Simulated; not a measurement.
# K2S7SeEu2Si2, a composed functional: a self-consistent calculation at fixed positions

Program: an electronic-structure code (development build), plane waves with its own PAW datasets. The cell is a crystal's, with a point defect. It was generated, and needn't be a real material.

## Input

Lengths are in Å, energies in eV and positions fractional. Keys for the starting density, mixing and convergence are left out.

```yaml
crystal:
  lattice:
    - [6.543581, -0.060777, 0.020869]
    - [-0.061435, 6.693374, -0.047357]
    - [-2.596835, -0.035092, 8.315819]
  atoms:
    - { symbol: K, position: [0.772467, 0.263916, 0.953125] }
    - { symbol: K, position: [0.296562, 0.768696, 0.068054] }
    - { symbol: S, position: [0.992023, 0.007679, 0.255109] }
    - { symbol: S, position: [0.986925, 0.512403, 0.724351] }
    - { symbol: Se, position: [0.984017, 0.003157, 0.722448] }
    - { symbol: S, position: [0.020308, 0.509939, 0.270231] }
    - { symbol: Eu, position: [0.75323, 0.290255, 0.456895] }
    - { symbol: Eu, position: [0.228601, 0.752403, 0.574206] }
    - { symbol: Si, position: [0.20378, 0.251591, 0.307763] }
    - { symbol: Si, position: [0.811775, 0.764252, 0.703876] }
    - { symbol: S, position: [0.411177, 0.271877, 0.155259] }
    - { symbol: S, position: [0.608428, 0.744001, 0.830762] }
    - { symbol: S, position: [0.387778, 0.266345, 0.558143] }
    - { symbol: S, position: [0.603413, 0.734688, 0.452262] }
kpoints:
  mp_grid: { grid: [3, 3, 2], shift: [0.0, 0.0, 0.5] }
magnetization:
  spin_polarized: false
scf:
  occupations: { method: fermi_dirac, width: 0.1034 }
  lower_state_search: "off"
hamiltonian:
  pseudopotentials: { kind: paw }
  xc: { exchange: { rpbe: 0.15, rpw86: 0.85 }, correlation: lda }
total_charge: -1
basis:
  ecutwfc: 420
```

## Result

- Free energy: -34314.3031 eV per cell, -2451.0216 eV per atom (its zero depends on the PAW datasets)
- Energy extrapolated to zero smearing: -34314.0947 eV per cell
- Valence electrons: 119
- k-points at the start of the run: 9
- Spin: not polarised

Electrons near each atom are the smooth valence density's integral over a sphere (radii in Å: K 1.40, S 1.32, Se 1.40, Eu 1.40, Si 1.40). The spheres may overlap, only waves up to 11 Å⁻¹ are summed, and the values aren't ionic charges.

| Atom | Electrons |
|---|---|
| K 1 | 7.85 |
| K 2 | 7.82 |
| S 3 | 5.52 |
| S 4 | 5.68 |
| Se 5 | 15.60 |
| S 6 | 5.55 |
| Eu 7 | 14.72 |
| Eu 8 | 14.73 |
| Si 9 | 4.21 |
| Si 10 | 5.05 |
| S 11 | 5.48 |
| S 12 | 5.66 |
| S 13 | 5.51 |
| S 14 | 5.48 |

Long-wave Fourier components of the smooth valence density, as its integral over the cell times exp(-iG·r), in electrons:

| h k l | d, Å | Re | Im |
|---|---|---|---|
| 0 0 1 | 8.323 | -24.6 | 11.8 |
| 0 1 0 | 6.692 | 4.60 | 0.71 |
| 1 0 0 | 6.251 | 16.4 | 2.10 |
| 1 0 -1 | 5.905 | 0.65 | -11.7 |
| 0 1 -1 | 5.252 | 16.8 | -10.4 |
| 0 1 1 | 5.180 | -11.9 | 9.94 |
| 1 -1 0 | 4.619 | -13.1 | -1.55 |
| 1 1 0 | 4.519 | 33.2 | -3.40 |
| 1 -1 -1 | 4.451 | 7.60 | -2.77 |
| 1 0 1 | 4.412 | -7.69 | 10.2 |
| 1 1 -1 | 4.405 | -8.89 | -11.0 |
| 0 0 2 | 4.162 | 2.60 | -9.75 |
| 1 0 -2 | 4.061 | 2.14 | 5.55 |
| 1 -1 1 | 3.723 | 3.13 | 12.3 |

This state isn't known to be the ground state.
